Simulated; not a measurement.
# CoN6C6H3, BLYP: a self-consistent calculation at fixed positions

Program: an electronic-structure code (development build), plane waves with its own PAW datasets. The cell is strained, with displaced atoms. It was generated, and needn't be a real material.

## Input

Lengths are in Å, energies in eV and positions fractional. Keys for the starting density, mixing and convergence are left out.

```yaml
crystal:
  lattice:
    - [6.322988, 0.085356, -0.093382]
    - [-3.087574, 5.574435, 0.141502]
    - [-0.083288, 0.097644, 5.86529]
  atoms:
    - { symbol: Co, position: [0.000523, 0.001902, 0.992371] }
    - { symbol: "N", position: [0.370897, 0.994755, 0.314104] }
    - { symbol: "N", position: [0.00765, 0.382517, 0.319421] }
    - { symbol: "N", position: [0.62723, 0.630279, 0.320768] }
    - { symbol: "N", position: [0.993835, 0.616032, 0.678967] }
    - { symbol: "N", position: [0.622667, 0.994065, 0.677374] }
    - { symbol: "N", position: [0.38045, 0.377688, 0.678885] }
    - { symbol: C, position: [0.243984, 0.997371, 0.192292] }
    - { symbol: C, position: [0.001153, 0.23798, 0.190012] }
    - { symbol: C, position: [0.766568, 0.762638, 0.202463] }
    - { symbol: C, position: [0.998288, 0.760618, 0.811283] }
    - { symbol: C, position: [0.754729, 0.004144, 0.806974] }
    - { symbol: C, position: [0.233935, 0.243303, 0.808978] }
    - { symbol: H, position: [0.493756, 0.999791, 0.498308] }
    - { symbol: H, position: [0.998045, 0.496316, 0.494655] }
    - { symbol: H, position: [0.508079, 0.505267, 0.493282] }
kpoints:
  mp_grid: { grid: [3, 3, 3], shift: [0.0, 0.5, 0.5] }
magnetization:
  spin_polarized: false
scf:
  occupations: { method: fermi_dirac }
  lower_state_search: "off"
hamiltonian:
  pseudopotentials: { kind: paw }
  xc: blyp
basis:
  ecutwfc: 420
```

## Result

- Free energy: -8999.8875 eV per cell, -562.4930 eV per atom (its zero depends on the PAW datasets)
- Energy extrapolated to zero smearing: -8999.8875 eV per cell
- Valence electrons: 74
- k-points at the start of the run: 14
- Spin: not polarised

Electrons near each atom are the smooth valence density's integral over a sphere (radii in Å: Co 1.39, N 1.02, C 1.06, H 0.66). The spheres may overlap, only waves up to 11 Å⁻¹ are summed, and the values aren't ionic charges.

| Atom | Electrons |
|---|---|
| Co 1 | 18.17 |
| N 2 | 5.64 |
| N 3 | 5.27 |
| N 4 | 5.50 |
| N 5 | 5.22 |
| N 6 | 5.55 |
| N 7 | 5.30 |
| C 8 | 5.02 |
| C 9 | 4.41 |
| C 10 | 4.76 |
| C 11 | 4.38 |
| C 12 | 4.92 |
| C 13 | 4.54 |
| H 14 | 0.66 |
| H 15 | 0.63 |
| H 16 | 0.65 |

Long-wave Fourier components of the smooth valence density, as the integral over the cell of the density times exp(-iG·r), in electrons:

| h k l | d, Å | Re | Im |
|---|---|---|---|
| 0 0 1 | 5.861 | 8.75 | 0.53 |
| 0 1 0 | 5.613 | 18.2 | 0.23 |
| 1 0 0 | 5.572 | 18.4 | -0.05 |
| 1 -1 0 | 5.443 | 18.0 | 0.36 |
| 0 1 1 | 4.125 | 19.4 | -0.19 |
| 1 -1 -1 | 4.075 | 18.6 | -0.68 |
| 1 0 -1 | 4.057 | 19.1 | -0.85 |
| 1 0 1 | 4.020 | 18.1 | 0.08 |
| 0 1 -1 | 3.986 | 18.1 | -0.89 |
| 1 -1 1 | 3.907 | 17.6 | 0.62 |
| 1 1 0 | 3.259 | -2.18 | -0.49 |
| 1 -2 0 | 3.182 | -1.53 | 0.34 |
| 2 -1 0 | 3.160 | -1.20 | 0.31 |
| 0 0 2 | 2.930 | -8.73 | 1.22 |

This state isn't known to be the ground state. Spin polarisation was switched off, and a magnetic state may lie much lower.
